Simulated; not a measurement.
# Mn2O2Br2, r2SCAN: a self-consistent calculation at fixed positions

Program: an electronic-structure code (development build), plane waves with its own PAW datasets. The cell is a known structure type with other elements put in, then strained and with its atoms displaced. It was generated, and needn't be a real material.

## Input

Lengths are in Å, energies in eV and positions fractional. Keys for the starting density, mixing and convergence are left out.

```yaml
crystal:
  lattice:
    - [3.968066, 0.04072, 0.03605]
    - [0.04072, 3.686721, -0.059306]
    - [0.067861, -0.111638, 7.210207]
  atoms:
    - { symbol: Mn, position: [0.012525, 0.502545, 0.155785] }
    - { symbol: Mn, position: [0.470698, 0.979081, 0.834083] }
    - { symbol: O, position: [0.020487, 0.973226, 0.997263] }
    - { symbol: O, position: [0.528818, 0.514109, 0.976014] }
    - { symbol: Br, position: [0.008043, 0.520763, 0.64983] }
    - { symbol: Br, position: [0.466952, 0.02448, 0.368104] }
kpoints:
  mp_grid: { grid: [5, 5, 3], shift: [0.0, 0.0, 0.0] }
magnetization:
  spin_polarized: false
scf:
  occupations: { method: methfessel_paxton, width: 0.0118 }
  lower_state_search: "off"
hamiltonian:
  pseudopotentials: { kind: paw }
  xc: r2scan
basis:
  ecutwfc: 500
```

## Result

- Free energy: -14524.7594 eV per cell, -2420.7932 eV per atom (its zero depends on the PAW datasets)
- Energy extrapolated to zero smearing: -14524.7594 eV per cell
- Valence electrons: 56
- k-points at the start of the run: 38
- Spin: not polarised

Electrons near each atom are the smooth valence density's integral over a sphere (radii in Å: Mn 1.40, O 0.95, Br 1.40). The spheres may overlap, only waves up to 11 Å⁻¹ are summed, and the values aren't ionic charges.

| Atom | Electrons |
|---|---|
| Mn 1 | 13.76 |
| Mn 2 | 13.95 |
| O 3 | 5.50 |
| O 4 | 5.50 |
| Br 5 | 6.04 |
| Br 6 | 6.01 |

Long-wave Fourier components of the smooth valence density, as its integral over the cell times exp(-iG·r), in electrons:

| h k l | d, Å | Re | Im |
|---|---|---|---|
| 0 0 1 | 7.207 | 18.4 | 1.85 |
| 1 0 0 | 3.967 | 0.28 | -3.94 |
| 0 1 0 | 3.685 | -0.16 | 2.88 |
| 0 0 2 | 3.603 | -1.53 | 1.18 |
| 1 0 1 | 3.503 | 1.53 | -14.2 |
| 1 0 -1 | 3.448 | 0.51 | 12.9 |
| 0 1 -1 | 3.324 | 1.01 | -10.3 |
| 0 1 1 | 3.239 | -2.77 | 14.4 |
| 1 1 0 | 2.729 | -15.3 | -2.77 |
| 1 0 2 | 2.693 | 1.74 | -21.1 |
| 1 -1 0 | 2.671 | -15.4 | -2.42 |
| 1 0 -2 | 2.642 | -0.20 | 23.4 |
| 0 1 -2 | 2.618 | 0.01 | -19.5 |
| 1 1 -1 | 2.562 | -2.51 | -2.58 |

This state isn't known to be the ground state.
